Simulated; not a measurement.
# Ti2Sc6C8, a composed functional: a self-consistent calculation at fixed positions

Program: an electronic-structure code (development build), plane waves with its own PAW datasets. The cell is a known structure type with other elements put in, then strained and with its atoms displaced. It was generated, and needn't be a real material.

## Input

Lengths are in Å, energies in eV and positions fractional. Keys for the starting density, mixing and convergence are left out.

```yaml
crystal:
  lattice:
    - [5.455136, -0.014414, 0.011118]
    - [2.743155, -5.830142, -0.01199]
    - [1.357055, -0.019339, -5.251969]
  atoms:
    - { symbol: Ti, position: [0.257136, 0.004157, 0.735872] }
    - { symbol: Ti, position: [0.744855, 0.998325, 0.260575] }
    - { symbol: Sc, position: [0.755665, 0.003876, 0.751508] }
    - { symbol: Sc, position: [0.247238, 0.004511, 0.252112] }
    - { symbol: Sc, position: [0.189566, 0.620179, 0.007229] }
    - { symbol: Sc, position: [0.804905, 0.37999, 0.997816] }
    - { symbol: Sc, position: [0.305697, 0.3873, 0.501545] }
    - { symbol: Sc, position: [0.689298, 0.617522, 0.499999] }
    - { symbol: C, position: [0.544451, 0.747101, 0.916234] }
    - { symbol: C, position: [0.703964, 0.756367, 0.086345] }
    - { symbol: C, position: [0.454872, 0.249521, 0.08287] }
    - { symbol: C, position: [0.290128, 0.253715, 0.924287] }
    - { symbol: C, position: [0.20309, 0.759217, 0.574212] }
    - { symbol: C, position: [0.040174, 0.750228, 0.420955] }
    - { symbol: C, position: [0.788397, 0.24943, 0.420657] }
    - { symbol: C, position: [0.962486, 0.236873, 0.575891] }
kpoints:
  mp_grid: { grid: [4, 3, 4], shift: [0.0, 0.5, 0.0] }
magnetization:
  spin_polarized: false
scf:
  occupations: { method: fermi_dirac }
  lower_state_search: "off"
hamiltonian:
  pseudopotentials: { kind: paw }
  xc: { exchange: slater, correlation: pbe }
basis:
  ecutwfc: 420
```

## Result

- Free energy: -19169.9735 eV per cell, -1198.1233 eV per atom (its zero depends on the PAW datasets)
- Energy extrapolated to zero smearing: -19169.8468 eV per cell
- Valence electrons: 122
- k-points at the start of the run: 26
- Spin: not polarised

Electrons near each atom are the smooth valence density's integral over a sphere (radii in Å: Ti 1.40, Sc 1.40, C 1.06). The spheres may overlap, only waves up to 11 Å⁻¹ are summed, and the values aren't ionic charges.

| Atom | Electrons |
|---|---|
| Ti 1 | 12.00 |
| Ti 2 | 12.03 |
| Sc 3 | 10.40 |
| Sc 4 | 10.42 |
| Sc 5 | 10.13 |
| Sc 6 | 10.12 |
| Sc 7 | 10.15 |
| Sc 8 | 10.14 |
| C 9 | 4.18 |
| C 10 | 4.20 |
| C 11 | 4.30 |
| C 12 | 4.28 |
| C 13 | 4.30 |
| C 14 | 4.33 |
| C 15 | 4.30 |
| C 16 | 4.33 |

Long-wave Fourier components of the smooth valence density, as its integral over the cell times exp(-iG·r), in electrons:

| h k l | d, Å | Re | Im |
|---|---|---|---|
| 0 1 0 | 5.823 | 12.5 | -0.43 |
| 0 0 1 | 5.255 | -1.81 | -0.56 |
| 1 1 0 | 4.819 | 0.00 | 0.22 |
| 1 0 0 | 4.806 | -0.30 | -0.04 |
| 1 1 1 | 4.042 | 5.35 | 0.94 |
| 1 0 1 | 4.021 | 4.27 | 0.49 |
| 0 1 1 | 3.913 | -0.87 | -0.12 |
| 0 1 -1 | 3.889 | -2.05 | -0.46 |
| 1 0 -1 | 3.208 | -6.02 | 0.41 |
| 1 1 -1 | 3.205 | -6.64 | 0.11 |
| 1 2 0 | 3.134 | -0.90 | -0.64 |
| 1 -1 0 | 3.123 | 0.39 | 0.17 |
| 0 2 0 | 2.911 | 11.0 | -0.89 |
| 1 2 1 | 2.892 | -14.1 | 1.61 |

This state isn't known to be the ground state.
